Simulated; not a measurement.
# F6Rb2Th, PBE: a self-consistent calculation at fixed positions

Program: an electronic-structure code (development build), plane waves with its own PAW datasets. The cell is strained, with displaced atoms. It was generated, and needn't be a real material.

## Input

Lengths are in Å, energies in eV and positions fractional. Keys for the starting density, mixing and convergence are left out.

```yaml
crystal:
  lattice:
    - [3.581983, 6.168802, 0.003881]
    - [-3.544553, 6.147192, -0.16531]
    - [0.094599, -0.052111, 3.875942]
  atoms:
    - { symbol: F, position: [0.238026, 0.818184, 0.492852] }
    - { symbol: F, position: [0.789439, 0.962801, 0.455137] }
    - { symbol: F, position: [0.985647, 0.230645, 0.561462] }
    - { symbol: Rb, position: [0.349843, 0.313315, 0.449397] }
    - { symbol: Rb, position: [0.673891, 0.683837, 0.489824] }
    - { symbol: F, position: [0.616229, 0.367313, 0.067763] }
    - { symbol: F, position: [0.379052, 0.969087, 0.962818] }
    - { symbol: F, position: [0.99579, 0.631568, 0.937622] }
    - { symbol: Th, position: [0.019842, 0.003357, 0.980221] }
kpoints:
  mp_grid: { grid: [3, 3, 5], shift: [0.0, 0.5, 0.5] }
magnetization:
  spin_polarized: false
scf:
  occupations: { method: fermi_dirac }
  lower_state_search: "off"
hamiltonian:
  pseudopotentials: { kind: paw }
  xc: pbe
basis:
  ecutwfc: 420
```

## Result

- Free energy: -24632.2293 eV per cell, -2736.9144 eV per atom (its zero depends on the PAW datasets)
- Energy extrapolated to zero smearing: -24632.2293 eV per cell
- Valence electrons: 72
- k-points at the start of the run: 23
- Spin: not polarised

Electrons near each atom are the smooth valence density's integral over a sphere (radii in Å: F 0.96, Rb 1.40, Th 1.40). The spheres may overlap, only waves up to 11 Å⁻¹ are summed, and the values aren't ionic charges.

| Atom | Electrons |
|---|---|
| F 1 | 6.71 |
| F 2 | 6.68 |
| F 3 | 6.71 |
| Rb 4 | 7.47 |
| Rb 5 | 7.50 |
| F 6 | 6.65 |
| F 7 | 6.68 |
| F 8 | 6.65 |
| Th 9 | 8.31 |

Long-wave Fourier components of the smooth valence density, as its integral over the cell times exp(-iG·r), in electrons:

| h k l | d, Å | Re | Im |
|---|---|---|---|
| 1 0 0 | 6.183 | 6.54 | 0.07 |
| 1 1 0 | 6.156 | 6.06 | -2.76 |
| 0 1 0 | 6.145 | 10.4 | 2.10 |
| 0 0 1 | 3.872 | -5.50 | 0.21 |
| 2 1 0 | 3.567 | -0.74 | 1.19 |
| 1 -1 0 | 3.560 | 3.85 | -6.90 |
| 1 2 0 | 3.545 | 5.84 | -9.72 |
| 0 1 -1 | 3.360 | 0.04 | -1.68 |
| 1 0 1 | 3.324 | 2.22 | 4.95 |
| 1 1 -1 | 3.318 | -3.20 | 3.69 |
| 1 0 -1 | 3.240 | -3.51 | -7.73 |
| 1 1 1 | 3.239 | 5.62 | -2.36 |
| 0 1 1 | 3.197 | -4.14 | 0.84 |
| 2 0 0 | 3.091 | 1.62 | 2.65 |

This state isn't known to be the ground state.
